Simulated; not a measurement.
# Ag2Al2Se4, Hartree-Fock: a self-consistent calculation at fixed positions

Program: an electronic-structure code (development build), plane waves with its own PAW datasets. The cell is a known structure type with other elements put in, at an estimated volume. It was generated, and needn't be a real material.

## Input

Lengths are in Å, energies in eV and positions fractional. Keys for the starting density, mixing and convergence are left out.

```yaml
crystal:
  lattice:
    - [0.0, 5.87406, 0.0]
    - [5.87406, 0.0, 0.0]
    - [2.93703, 2.93703, -5.291295]
  atoms:
    - { symbol: Ag, position: [0.0, 0.0, 0.0] }
    - { symbol: Ag, position: [0.75, 0.25, 0.5] }
    - { symbol: Al, position: [0.5, 0.5, 0.0] }
    - { symbol: Al, position: [0.25, 0.75, 0.5] }
    - { symbol: Se, position: [0.375, 0.425, 0.75] }
    - { symbol: Se, position: [0.575, 0.125, 0.25] }
    - { symbol: Se, position: [0.875, 0.825, 0.75] }
    - { symbol: Se, position: [0.175, 0.625, 0.25] }
kpoints:
  mp_grid: { grid: [2, 2, 2], shift: [0, 0, 0] }
magnetization:
  spin_polarized: false
scf:
  occupations: { method: fermi_dirac }
hamiltonian:
  pseudopotentials: { kind: paw }
  xc: hf
basis:
  ecutwfc: 420
```

## Result

The hybrid ran on the mesh above. Its free energy and density were then corrected to a 4×4×4 mesh, by adding the change that a PBE run showed between the two meshes.

- Free energy: -37845.7549 eV per cell, -4730.7194 eV per atom (its zero depends on the PAW datasets)
- Valence electrons: 108
- k-points at the start of the run: 4
- Spin: not polarised

Electrons near each atom are the smooth valence density's integral over a sphere (radii in Å: Ag 1.40, Al 1.40, Se 1.40). The spheres may overlap, only waves up to 11 Å⁻¹ are summed, and the values aren't ionic charges.

| Atom | Electrons |
|---|---|
| Ag 1 | 18.10 |
| Ag 2 | 18.10 |
| Al 3 | 2.53 |
| Al 4 | 2.53 |
| Se 5 | 15.39 |
| Se 6 | 15.39 |
| Se 7 | 15.39 |
| Se 8 | 15.39 |

Long-wave Fourier components of the smooth valence density, as its integral over the cell times exp(-iG·r), in electrons:

| h k l | d, Å | Re | Im |
|---|---|---|---|
| 0 1 0 | 5.136 | 8.69 | -8.69 |
| 1 0 0 | 5.136 | 8.69 | 8.69 |
| 0 1 1 | 5.136 | 8.69 | 8.69 |
| 1 0 1 | 5.136 | 8.69 | -8.69 |
| 1 1 0 | 3.267 | 28.1 | 44.0 |
| 1 1 2 | 3.267 | 28.1 | -44.0 |
| 1 -1 1 | 3.267 | 28.1 | 44.0 |
| 1 -1 -1 | 3.267 | 28.1 | -44.0 |
| 0 1 -1 | 3.024 | 17.3 | 17.3 |
| 1 0 -1 | 3.024 | 17.3 | -17.3 |
| 0 1 2 | 3.024 | 17.3 | -17.3 |
| 1 0 2 | 3.024 | 17.3 | 17.3 |
| 0 2 1 | 2.937 | -13.0 | 0.00 |
| 2 0 1 | 2.937 | -13.0 | 0.00 |

This state isn't known to be the ground state.
